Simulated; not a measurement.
# Cs2Br6Sn, a composed functional: a self-consistent calculation at fixed positions

Program: an electronic-structure code (development build), plane waves with its own PAW datasets. The cell is a known structure type with other elements put in, then strained and with its atoms displaced. It was generated, and needn't be a real material.

## Input

Lengths are in Å, energies in eV and positions fractional. Keys for the starting density, mixing and convergence are left out.

```yaml
crystal:
  lattice:
    - [-0.059765, 5.443038, 5.568509]
    - [5.422236, 0.013604, 5.49514]
    - [5.373969, 5.321402, 0.061871]
  atoms:
    - { symbol: Cs, position: [0.23508, 0.232294, 0.260002] }
    - { symbol: Cs, position: [0.745431, 0.755583, 0.736849] }
    - { symbol: Br, position: [0.745379, 0.265872, 0.233836] }
    - { symbol: Br, position: [0.253666, 0.774844, 0.244005] }
    - { symbol: Br, position: [0.225723, 0.783172, 0.742077] }
    - { symbol: Br, position: [0.766073, 0.266602, 0.715801] }
    - { symbol: Br, position: [0.279665, 0.21656, 0.742168] }
    - { symbol: Br, position: [0.764565, 0.764355, 0.232083] }
    - { symbol: Sn, position: [0.019191, 0.968325, 0.010507] }
kpoints:
  mp_grid: { grid: [2, 2, 2], shift: [0, 0, 0] }
magnetization:
  spin_polarized: false
scf:
  occupations: { method: fermi_dirac }
hamiltonian:
  pseudopotentials: { kind: paw }
  xc: { exchange: pbe, correlation: pbe, exx: { coeff: 0.105 } }
basis:
  ecutwfc: 420
```

## Result

The hybrid ran on the mesh above. Its free energy and density were then corrected to a 3×3×3 mesh, by adding the change that a PBE run showed between the two meshes.

- Free energy: -34084.7677 eV per cell, -3787.1964 eV per atom (its zero depends on the PAW datasets)
- Valence electrons: 74
- k-points at the start of the run: 8
- Spin: not polarised

Electrons near each atom are the smooth valence density's integral over a sphere (radii in Å: Cs 1.40, Br 1.40, Sn 1.40). The spheres may overlap, only waves up to 11 Å⁻¹ are summed, and the values aren't ionic charges.

| Atom | Electrons |
|---|---|
| Cs 1 | 6.69 |
| Cs 2 | 6.69 |
| Br 3 | 6.03 |
| Br 4 | 6.10 |
| Br 5 | 6.13 |
| Br 6 | 6.04 |
| Br 7 | 6.05 |
| Br 8 | 6.10 |
| Sn 9 | 12.11 |

Long-wave Fourier components of the smooth valence density, as its integral over the cell times exp(-iG·r), in electrons:

| h k l | d, Å | Re | Im |
|---|---|---|---|
| 1 0 0 | 6.373 | 12.9 | -1.18 |
| 1 1 1 | 6.279 | 11.6 | 0.12 |
| 0 1 0 | 6.260 | 15.2 | 2.04 |
| 0 0 1 | 6.184 | 10.5 | -0.71 |
| 1 1 0 | 5.500 | 9.75 | -2.24 |
| 0 1 1 | 5.427 | 9.48 | 3.23 |
| 1 0 1 | 5.373 | 9.34 | -2.53 |
| 2 1 1 | 3.892 | 10.0 | 3.56 |
| 1 0 -1 | 3.866 | 10.1 | 0.10 |
| 1 2 1 | 3.860 | 9.97 | 2.42 |
| 1 -1 0 | 3.857 | 9.68 | -6.99 |
| 0 1 -1 | 3.797 | 9.82 | 3.18 |
| 1 1 2 | 3.781 | 9.97 | -0.02 |
| 2 1 0 | 3.336 | 8.17 | -0.49 |

This state isn't known to be the ground state.
